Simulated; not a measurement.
# IrLa2In8, PBE: a self-consistent calculation at fixed positions

Program: an electronic-structure code (development build), plane waves with its own PAW datasets. The cell is a known structure type with other elements put in, then strained and with its atoms displaced. It was generated, and needn't be a real material.

## Input

Lengths are in Å, energies in eV and positions fractional. Keys for the starting density, mixing and convergence are left out.

```yaml
crystal:
  lattice:
    - [4.586632, 0.063101, 0.031952]
    - [0.063101, 4.690748, 0.035032]
    - [0.08342, 0.09146, 12.080434]
  atoms:
    - { symbol: Ir, position: [0.960549, 0.957475, 0.505513] }
    - { symbol: La, position: [0.978736, 0.990966, 0.795503] }
    - { symbol: La, position: [0.95179, 0.91178, 0.207072] }
    - { symbol: In, position: [0.480633, 0.959915, 0.986719] }
    - { symbol: In, position: [0.990185, 0.463402, 0.995945] }
    - { symbol: In, position: [0.058233, 0.468091, 0.625704] }
    - { symbol: In, position: [0.552516, 0.025221, 0.646185] }
    - { symbol: In, position: [0.922402, 0.47137, 0.367463] }
    - { symbol: In, position: [0.487094, 0.998824, 0.382282] }
    - { symbol: In, position: [0.4732, 0.490706, 0.811089] }
    - { symbol: In, position: [0.486791, 0.542112, 0.233183] }
kpoints:
  mp_grid: { grid: [4, 4, 2], shift: [0.0, 0.5, 0.0] }
magnetization:
  spin_polarized: false
scf:
  occupations: { method: fermi_dirac }
  lower_state_search: "off"
hamiltonian:
  pseudopotentials: { kind: paw }
  xc: pbe
basis:
  ecutwfc: 420
```

## Result

- Free energy: -69218.8525 eV per cell, -6292.6230 eV per atom (its zero depends on the PAW datasets)
- Energy extrapolated to zero smearing: -69218.7655 eV per cell
- Valence electrons: 143
- k-points at the start of the run: 16
- Spin: not polarised

Electrons near each atom are the smooth valence density's integral over a sphere (radii in Å: Ir 1.40, La 1.40, In 1.40). The spheres may overlap, only waves up to 11 Å⁻¹ are summed, and the values aren't ionic charges.

| Atom | Electrons |
|---|---|
| Ir 1 | 16.00 |
| La 2 | 8.46 |
| La 3 | 8.44 |
| In 4 | 11.46 |
| In 5 | 11.45 |
| In 6 | 11.58 |
| In 7 | 11.75 |
| In 8 | 11.70 |
| In 9 | 11.66 |
| In 10 | 11.57 |
| In 11 | 11.73 |

Long-wave Fourier components of the smooth valence density, as its integral over the cell times exp(-iG·r), in electrons:

| h k l | d, Å | Re | Im |
|---|---|---|---|
| 0 0 1 | 12.079 | -13.9 | 2.18 |
| 0 0 2 | 6.039 | 0.78 | 7.29 |
| 0 1 0 | 4.689 | 6.42 | 4.69 |
| 1 0 0 | 4.585 | 5.42 | 6.73 |
| 0 1 1 | 4.393 | -6.79 | 4.89 |
| 0 1 -1 | 4.350 | -21.2 | -2.47 |
| 1 0 1 | 4.306 | -8.70 | -5.51 |
| 1 0 -1 | 4.267 | -17.6 | -5.81 |
| 0 0 3 | 4.026 | 13.9 | 6.60 |
| 0 1 2 | 3.731 | 17.5 | -4.02 |
| 0 1 -2 | 3.678 | 16.4 | 2.36 |
| 1 0 2 | 3.676 | 16.0 | -5.92 |
| 1 0 -2 | 3.628 | 20.2 | 7.86 |
| 1 1 0 | 3.324 | -12.3 | 4.23 |

This state isn't known to be the ground state.
